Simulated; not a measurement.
# Rb12F24Tl4, r2SCAN: a self-consistent calculation at fixed positions

Program: an electronic-structure code (development build), plane waves with its own PAW datasets. The cell is a slab in vacuum. It was generated, and needn't be a real material.

## Input

Lengths are in Å, energies in eV and positions fractional. Keys for the starting density, mixing and convergence are left out.

```yaml
crystal:
  lattice:
    - [6.431041, 0.0, 0.0]
    - [3.1959, -5.659814, 0.0]
    - [0.0, 0.0, 37.10343315]
  atoms:
    - { symbol: Rb, position: [0.368047, 0.377904, 0.26897129] }
    - { symbol: Rb, position: [0.051686, 0.998165, 0.41390318] }
    - { symbol: Rb, position: [0.699146, 0.684679, 0.55004765] }
    - { symbol: Rb, position: [0.385106, 0.308659, 0.69797017] }
    - { symbol: F, position: [0.197898, 0.750427, 0.22908931] }
    - { symbol: F, position: [0.837464, 0.409767, 0.37011681] }
    - { symbol: F, position: [0.512708, 0.067558, 0.51204123] }
    - { symbol: F, position: [0.168323, 0.715803, 0.66069814] }
    - { symbol: F, position: [0.570856, 0.975534, 0.30992706] }
    - { symbol: F, position: [0.256539, 0.605141, 0.45162073] }
    - { symbol: F, position: [0.917542, 0.25259, 0.59979843] }
    - { symbol: F, position: [0.586973, 0.920093, 0.74201594] }
    - { symbol: Rb, position: [0.712403, 0.704339, 0.23577126] }
    - { symbol: Rb, position: [0.411381, 0.334899, 0.37696551] }
    - { symbol: Rb, position: [0.052836, 0.995686, 0.52120344] }
    - { symbol: Rb, position: [0.69689, 0.660449, 0.66171551] }
    - { symbol: Rb, position: [0.040492, 0.026441, 0.30613468] }
    - { symbol: Rb, position: [0.711795, 0.66704, 0.44601679] }
    - { symbol: Rb, position: [0.372085, 0.319084, 0.59659979] }
    - { symbol: Rb, position: [0.078232, 0.963365, 0.73918281] }
    - { symbol: F, position: [0.941546, 0.240288, 0.24123624] }
    - { symbol: F, position: [0.615674, 0.887942, 0.3862532] }
    - { symbol: F, position: [0.312948, 0.503205, 0.52433639] }
    - { symbol: F, position: [0.92143, 0.195921, 0.66700194] }
    - { symbol: F, position: [0.00133, 0.685042, 0.34128354] }
    - { symbol: F, position: [0.65655, 0.348859, 0.48478202] }
    - { symbol: F, position: [0.337389, 0.99272, 0.62742315] }
    - { symbol: F, position: [0.986486, 0.637204, 0.77091069] }
    - { symbol: F, position: [0.803582, 0.501044, 0.30128702] }
    - { symbol: F, position: [0.472174, 0.152847, 0.44230525] }
    - { symbol: F, position: [0.148179, 0.80386, 0.58538601] }
    - { symbol: F, position: [0.810989, 0.457966, 0.72666784] }
    - { symbol: F, position: [0.39147, 0.684044, 0.33904584] }
    - { symbol: F, position: [0.07222, 0.329864, 0.4850431] }
    - { symbol: F, position: [0.758342, 0.978286, 0.62701553] }
    - { symbol: F, position: [0.434683, 0.641312, 0.76969204] }
    - { symbol: Tl, position: [0.736613, 0.689135, 0.34404845] }
    - { symbol: Tl, position: [0.394158, 0.342062, 0.48722859] }
    - { symbol: Tl, position: [0.057122, 0.98281, 0.62771371] }
    - { symbol: Tl, position: [0.72532, 0.645566, 0.77016114] }
kpoints:
  mp_grid: { grid: [3, 3, 1], shift: [0.0, 0.5, 0.0] }
magnetization:
  spin_polarized: false
scf:
  occupations: { method: gaussian, width: 0.0901 }
  lower_state_search: "off"
hamiltonian:
  pseudopotentials: { kind: paw }
  xc: r2scan
efield:
  axis: 3
  dipole_correction: true
basis:
  ecutwfc: 500
```

## Result

- Free energy: -104607.7007 eV per cell, -2615.1925 eV per atom (its zero depends on the PAW datasets)
- Energy extrapolated to zero smearing: -104607.6815 eV per cell
- Valence electrons: 328
- k-points at the start of the run: 5
- Spin: not polarised

Electrons near each atom are the smooth valence density's integral over a sphere (radii in Å: Rb 1.40, F 0.96, Tl 1.40). The spheres may overlap, only waves up to 11 Å⁻¹ are summed, and the values aren't ionic charges.

| Atom | Electrons |
|---|---|
| Rb 1 | 7.46 |
| Rb 2 | 7.45 |
| Rb 3 | 7.45 |
| Rb 4 | 7.45 |
| F 5 | 6.62 |
| F 6 | 6.84 |
| F 7 | 6.90 |
| F 8 | 6.80 |
| F 9 | 6.76 |
| F 10 | 6.79 |
| F 11 | 6.86 |
| F 12 | 6.85 |
| Rb 13 | 7.46 |
| Rb 14 | 7.50 |
| Rb 15 | 7.49 |
| Rb 16 | 7.50 |
| Rb 17 | 7.50 |
| Rb 18 | 7.50 |
| Rb 19 | 7.49 |
| Rb 20 | 7.48 |
| F 21 | 6.62 |
| F 22 | 6.82 |
| F 23 | 7.05 |
| F 24 | 6.83 |
| F 25 | 6.99 |
| F 26 | 6.99 |
| F 27 | 6.89 |
| F 28 | 6.99 |
| F 29 | 6.81 |
| F 30 | 6.80 |
| F 31 | 6.86 |
| F 32 | 6.82 |
| F 33 | 6.73 |
| F 34 | 6.76 |
| F 35 | 6.83 |
| F 36 | 6.79 |
| Tl 37 | 12.96 |
| Tl 38 | 13.93 |
| Tl 39 | 13.05 |
| Tl 40 | 13.03 |

Long-wave Fourier components of the smooth valence density, as its integral over the cell times exp(-iG·r), in electrons:

| h k l | d, Å | Re | Im |
|---|---|---|---|
| 0 0 1 | 37.103 | -176 | 8.92 |
| 0 0 2 | 18.552 | -38.7 | 5.22 |
| 0 0 3 | 12.368 | 43.6 | -9.09 |
| 0 0 4 | 9.276 | 29.6 | -8.89 |
| 0 0 5 | 7.421 | -10.0 | 4.44 |
| 0 0 6 | 6.184 | -1.31 | 28.9 |
| 0 1 0 | 5.660 | -11.6 | 23.8 |
| 1 0 0 | 5.600 | 0.80 | 13.2 |
| 0 1 1 | 5.595 | -5.77 | 22.2 |
| 0 1 -1 | 5.595 | 1.73 | -3.00 |
| 1 1 0 | 5.583 | -2.01 | -9.40 |
| 1 0 1 | 5.537 | 11.0 | 14.8 |
| 1 0 -1 | 5.537 | 3.59 | -3.08 |
| 1 1 1 | 5.521 | 2.52 | -0.36 |

This state isn't known to be the ground state.
